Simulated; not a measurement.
# Na4Mg2Pb2, r2SCAN: a self-consistent calculation at fixed positions

Program: an electronic-structure code (development build), plane waves with its own PAW datasets. The cell is strained, with displaced atoms. It was generated, and needn't be a real material.

## Input

Lengths are in Å, energies in eV and positions fractional. Keys for the starting density, mixing and convergence are left out.

```yaml
crystal:
  lattice:
    - [5.078568, 0.055609, -0.020574]
    - [-2.491126, 4.156438, -0.048516]
    - [-0.040951, -0.135148, 9.949586]
  atoms:
    - { symbol: Na, position: [0.366418, 0.681188, 0.570439] }
    - { symbol: Na, position: [0.607385, 0.233047, 0.109369] }
    - { symbol: Na, position: [0.304452, 0.687433, 0.933435] }
    - { symbol: Na, position: [0.605924, 0.372136, 0.400539] }
    - { symbol: Mg, position: [0.040074, 0.013757, 0.252157] }
    - { symbol: Mg, position: [0.974958, 0.025109, 0.74817] }
    - { symbol: Pb, position: [0.340061, 0.661891, 0.260181] }
    - { symbol: Pb, position: [0.681424, 0.365417, 0.769307] }
kpoints:
  mp_grid: { grid: [4, 4, 2], shift: [0.5, 0.5, 0.5] }
magnetization:
  spin_polarized: false
scf:
  occupations: { method: fermi_dirac }
  lower_state_search: "off"
hamiltonian:
  pseudopotentials: { kind: paw }
  xc: r2scan
basis:
  ecutwfc: 500
```

## Result

- Free energy: -33649.8431 eV per cell, -4206.2304 eV per atom (its zero depends on the PAW datasets)
- Energy extrapolated to zero smearing: -33649.8264 eV per cell
- Valence electrons: 84
- k-points at the start of the run: 16
- Spin: not polarised

Electrons near each atom are the smooth valence density's integral over a sphere (radii in Å: Na 1.40, Mg 1.40, Pb 1.40). The spheres may overlap, only waves up to 11 Å⁻¹ are summed, and the values aren't ionic charges.

| Atom | Electrons |
|---|---|
| Na 1 | 8.28 |
| Na 2 | 8.35 |
| Na 3 | 8.27 |
| Na 4 | 8.37 |
| Mg 5 | 8.95 |
| Mg 6 | 8.91 |
| Pb 7 | 12.31 |
| Pb 8 | 12.21 |

Long-wave Fourier components of the smooth valence density, as the integral over the cell of the density times exp(-iG·r), in electrons:

| h k l | d, Å | Re | Im |
|---|---|---|---|
| 0 0 1 | 9.947 | 0.28 | -3.34 |
| 0 0 2 | 4.973 | -24.6 | 3.61 |
| 1 0 0 | 4.384 | -13.3 | -3.47 |
| 1 -1 0 | 4.298 | -5.94 | 0.20 |
| 0 1 0 | 4.182 | -6.38 | -0.02 |
| 1 0 -1 | 4.043 | 11.7 | -5.17 |
| 1 0 1 | 3.981 | -7.39 | 5.35 |
| 1 -1 1 | 3.957 | -6.02 | -1.89 |
| 1 -1 -1 | 3.935 | -8.50 | -0.79 |
| 0 1 -1 | 3.894 | 1.73 | -1.21 |
| 0 1 1 | 3.818 | 6.58 | -3.77 |
| 1 0 -2 | 3.324 | -14.0 | -5.70 |
| 0 0 3 | 3.316 | -1.50 | 1.03 |
| 1 -1 2 | 3.264 | -9.26 | 5.39 |

This state isn't known to be the ground state.
